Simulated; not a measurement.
# TlS2CrGe, a composed functional: a self-consistent calculation at fixed positions

Program: an electronic-structure code (development build), plane waves with its own PAW datasets. The cell is a crystal's, with a point defect. It was generated, and needn't be a real material.

## Input

Lengths are in Å, energies in eV and positions fractional. Keys for the starting density, mixing and convergence are left out.

```yaml
crystal:
  lattice:
    - [3.696449, -0.000659, -0.010453]
    - [-1.848795, 3.225778, -0.006709]
    - [-1.870002, 1.047012, 7.622301]
  atoms:
    - { symbol: Tl, position: [0.163057, 0.836256, 0.500837] }
    - { symbol: S, position: [0.394633, 0.61101, 0.175253] }
    - { symbol: Cr, position: [0.997613, 0.004314, 0.997181], spin: 3.0 }
    - { symbol: S, position: [0.611472, 0.390289, 0.83244] }
    - { symbol: Ge, position: [0.580011, 0.159552, 0.22101] }
kpoints:
  mp_grid: { grid: [3, 3, 1], shift: [0, 0, 0] }
magnetization:
  spin_polarized: true
scf:
  occupations: { method: fermi_dirac }
hamiltonian:
  pseudopotentials: { kind: paw }
  xc: { exchange: pbesol, correlation: pbesol, exx: { coeff: 0.112 } }
basis:
  ecutwfc: 420
```

## Result

The hybrid ran on the mesh above. Its free energy and density were then corrected to a 6×6×3 mesh, by adding the change that a PBEsol run showed between the two meshes.

- Free energy: -20697.8133 eV per cell, -4139.5627 eV per atom (its zero depends on the PAW datasets)
- Valence electrons: 53
- k-points at the start of the run: 5
- Spin: collinear
- Total spin moment of the cell: about 2.9 μB

Electrons near each atom are the smooth valence density's integral over a sphere (radii in Å: Tl 1.40, S 1.32, Cr 1.40, Ge 1.40). The spheres may overlap, only waves up to 11 Å⁻¹ are summed, and the values aren't ionic charges. The spin moments are the program's own, from other spheres that don't overlap.

| Atom | Electrons | Spin moment, μB |
|---|---|---|
| Tl 1 | 11.25 | 0.00 |
| S 2 | 6.19 | 0.03 |
| Cr 3 | 13.46 | 3.01 |
| S 4 | 5.31 | -0.11 |
| Ge 5 | 14.16 | -0.01 |

Long-wave Fourier components of the smooth valence density, as its integral over the cell times exp(-iG·r), in electrons:

| h k l | d, Å | Re | Im |
|---|---|---|---|
| 0 0 1 | 7.621 | 8.77 | -12.6 |
| 0 0 2 | 3.810 | 5.06 | -3.28 |
| 0 1 0 | 3.197 | 14.5 | -2.42 |
| 1 -1 -1 | 3.177 | 11.8 | -2.83 |
| 1 0 0 | 3.172 | 0.32 | -1.19 |
| 0 1 1 | 3.098 | -0.24 | -13.0 |
| 1 0 -1 | 3.094 | 0.62 | -1.62 |
| 1 -1 0 | 3.087 | -1.33 | -10.7 |
| 0 1 -1 | 2.818 | 10.0 | -2.43 |
| 1 -1 -2 | 2.799 | 11.0 | -4.46 |
| 1 0 1 | 2.786 | 4.32 | 14.6 |
| 1 0 -2 | 2.636 | 21.4 | -11.9 |
| 0 1 2 | 2.627 | 8.32 | 10.2 |
| 1 -1 1 | 2.624 | 9.49 | 12.5 |

This state isn't known to be the ground state.
